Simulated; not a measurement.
# Pt4In4Cl4, a composed functional: a self-consistent calculation at fixed positions

Program: an electronic-structure code (development build), plane waves with its own PAW datasets. The cell is a known structure type with other elements put in, at an estimated volume, with no exact symmetry. It was generated, and needn't be a real material.

## Input

Lengths are in Å, energies in eV and positions fractional. Keys for the starting density, mixing and convergence are left out.

```yaml
crystal:
  lattice:
    - [7.12144822, 0.12713311, -0.05984707]
    - [0.07634971, 4.38764502, -0.06725421]
    - [-0.06869285, -0.12853893, 8.00280685]
  atoms:
    - { symbol: Pt, position: [0.266509, 0.216857, 0.369387] }
    - { symbol: Pt, position: [0.225774, 0.735762, 0.876755] }
    - { symbol: Pt, position: [0.772956, 0.240311, 0.119096] }
    - { symbol: Pt, position: [0.708298, 0.751563, 0.623505] }
    - { symbol: In, position: [0.160442, 0.222347, 0.06654] }
    - { symbol: In, position: [0.341045, 0.760856, 0.566134] }
    - { symbol: In, position: [0.661691, 0.250295, 0.44254] }
    - { symbol: In, position: [0.833583, 0.742657, 0.933004] }
    - { symbol: Cl, position: [0.026552, 0.234453, 0.674559] }
    - { symbol: Cl, position: [0.440253, 0.743304, 0.176307] }
    - { symbol: Cl, position: [0.522616, 0.240392, 0.816643] }
    - { symbol: Cl, position: [0.965469, 0.751919, 0.303112] }
kpoints:
  mp_grid: { grid: [3, 4, 3], shift: [0.0, 0.5, 0.5] }
magnetization:
  spin_polarized: false
scf:
  occupations: { method: fermi_dirac, width: 0.0584 }
  lower_state_search: "off"
hamiltonian:
  pseudopotentials: { kind: paw }
  xc: { exchange: b88, correlation: pbe }
basis:
  ecutwfc: 420
```

## Result

- Free energy: -77055.4954 eV per cell, -6421.2913 eV per atom (its zero depends on the PAW datasets)
- Energy extrapolated to zero smearing: -77055.4591 eV per cell
- Valence electrons: 152
- k-points at the start of the run: 18
- Spin: not polarised

Electrons near each atom are the smooth valence density's integral over a sphere (radii in Å: Pt 1.40, In 1.40, Cl 1.28). The spheres may overlap, only waves up to 11 Å⁻¹ are summed, and the values aren't ionic charges.

| Atom | Electrons |
|---|---|
| Pt 1 | 16.91 |
| Pt 2 | 16.89 |
| Pt 3 | 16.88 |
| Pt 4 | 16.98 |
| In 5 | 11.52 |
| In 6 | 11.51 |
| In 7 | 11.47 |
| In 8 | 11.48 |
| Cl 9 | 6.11 |
| Cl 10 | 6.12 |
| Cl 11 | 6.13 |
| Cl 12 | 6.12 |

Long-wave Fourier components of the smooth valence density, as its integral over the cell times exp(-iG·r), in electrons:

| h k l | d, Å | Re | Im |
|---|---|---|---|
| 0 0 1 | 7.999 | 1.01 | 0.20 |
| 1 0 0 | 7.117 | -1.20 | -1.19 |
| 1 0 -1 | 5.361 | 20.5 | 2.06 |
| 1 0 1 | 5.275 | 16.8 | -3.13 |
| 0 1 0 | 4.384 | 5.17 | 0.43 |
| 0 0 2 | 4.000 | 13.7 | -1.86 |
| 0 1 -1 | 3.896 | 32.4 | 3.23 |
| 0 1 1 | 3.795 | -35.6 | -2.84 |
| 1 1 0 | 3.792 | 1.23 | -4.84 |
| 1 -1 0 | 3.676 | -0.58 | -0.72 |
| 2 0 0 | 3.559 | -46.8 | -1.95 |
| 1 0 -2 | 3.511 | -25.8 | 1.21 |
| 1 1 -1 | 3.474 | 11.6 | 4.14 |
| 1 0 2 | 3.463 | 23.9 | 4.15 |

This state isn't known to be the ground state.
